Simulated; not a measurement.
# Cs3SiF6, r2SCAN: a self-consistent calculation at fixed positions

Program: an electronic-structure code (development build), plane waves with its own PAW datasets. The cell is a known structure type with other elements put in, at an estimated volume. It was generated, and needn't be a real material.

## Input

Lengths are in Å, energies in eV and positions fractional. Keys for the starting density, mixing and convergence are left out.

```yaml
crystal:
  lattice:
    - [0.0, 4.778978, 4.778978]
    - [4.778978, 0.0, 4.778978]
    - [4.778978, 4.778978, 0.0]
  atoms:
    - { symbol: Cs, position: [0.75, 0.75, 0.75] }
    - { symbol: Cs, position: [0.25, 0.25, 0.25] }
    - { symbol: Cs, position: [0.0, 0.0, 0.0] }
    - { symbol: Si, position: [0.5, 0.5, 0.5] }
    - { symbol: F, position: [0.2965, 0.7035, 0.7035] }
    - { symbol: F, position: [0.7035, 0.2965, 0.7035] }
    - { symbol: F, position: [0.7035, 0.2965, 0.2965] }
    - { symbol: F, position: [0.2965, 0.7035, 0.2965] }
    - { symbol: F, position: [0.7035, 0.7035, 0.2965] }
    - { symbol: F, position: [0.2965, 0.2965, 0.7035] }
kpoints:
  mp_grid: { grid: [3, 3, 3], shift: [0.0, 0.0, 0.0] }
magnetization:
  spin_polarized: false
scf:
  occupations: { method: gaussian, width: 0.0188 }
  lower_state_search: "off"
hamiltonian:
  pseudopotentials: { kind: paw }
  xc: r2scan
basis:
  ecutwfc: 500
```

## Result

- Free energy: -22565.6488 eV per cell, -2256.5649 eV per atom (its zero depends on the PAW datasets)
- Energy extrapolated to zero smearing: -22565.6477 eV per cell
- Valence electrons: 73
- k-points at the start of the run: 4
- Spin: not polarised

Electrons near each atom are the smooth valence density's integral over a sphere (radii in Å: Cs 1.40, Si 1.40, F 0.96). The spheres may overlap, only waves up to 11 Å⁻¹ are summed, and the values aren't ionic charges.

| Atom | Electrons |
|---|---|
| Cs 1 | 6.67 |
| Cs 2 | 6.67 |
| Cs 3 | 6.72 |
| Si 4 | 3.94 |
| F 5 | 6.72 |
| F 6 | 6.72 |
| F 7 | 6.72 |
| F 8 | 6.72 |
| F 9 | 6.72 |
| F 10 | 6.72 |

Long-wave Fourier components of the smooth valence density, as its integral over the cell times exp(-iG·r), in electrons:

| h k l | d, Å | Re | Im |
|---|---|---|---|
| 0 0 1 | 5.518 | -7.67 | 0.00 |
| 0 1 0 | 5.518 | -7.67 | 0.00 |
| 1 0 0 | 5.518 | -7.67 | 0.00 |
| 1 1 1 | 5.518 | -7.67 | 0.00 |
| 0 1 1 | 4.779 | 11.7 | 0.00 |
| 1 0 1 | 4.779 | 11.7 | 0.00 |
| 1 1 0 | 4.779 | 11.7 | 0.00 |
| 0 1 -1 | 3.379 | 4.41 | 0.00 |
| 1 0 -1 | 3.379 | 4.41 | 0.00 |
| 1 1 2 | 3.379 | 4.41 | 0.00 |
| 1 2 1 | 3.379 | 4.41 | 0.00 |
| 1 -1 0 | 3.379 | 4.41 | 0.00 |
| 2 1 1 | 3.379 | 4.41 | 0.00 |
| 0 1 2 | 2.882 | 4.14 | 0.00 |

This state isn't known to be the ground state.
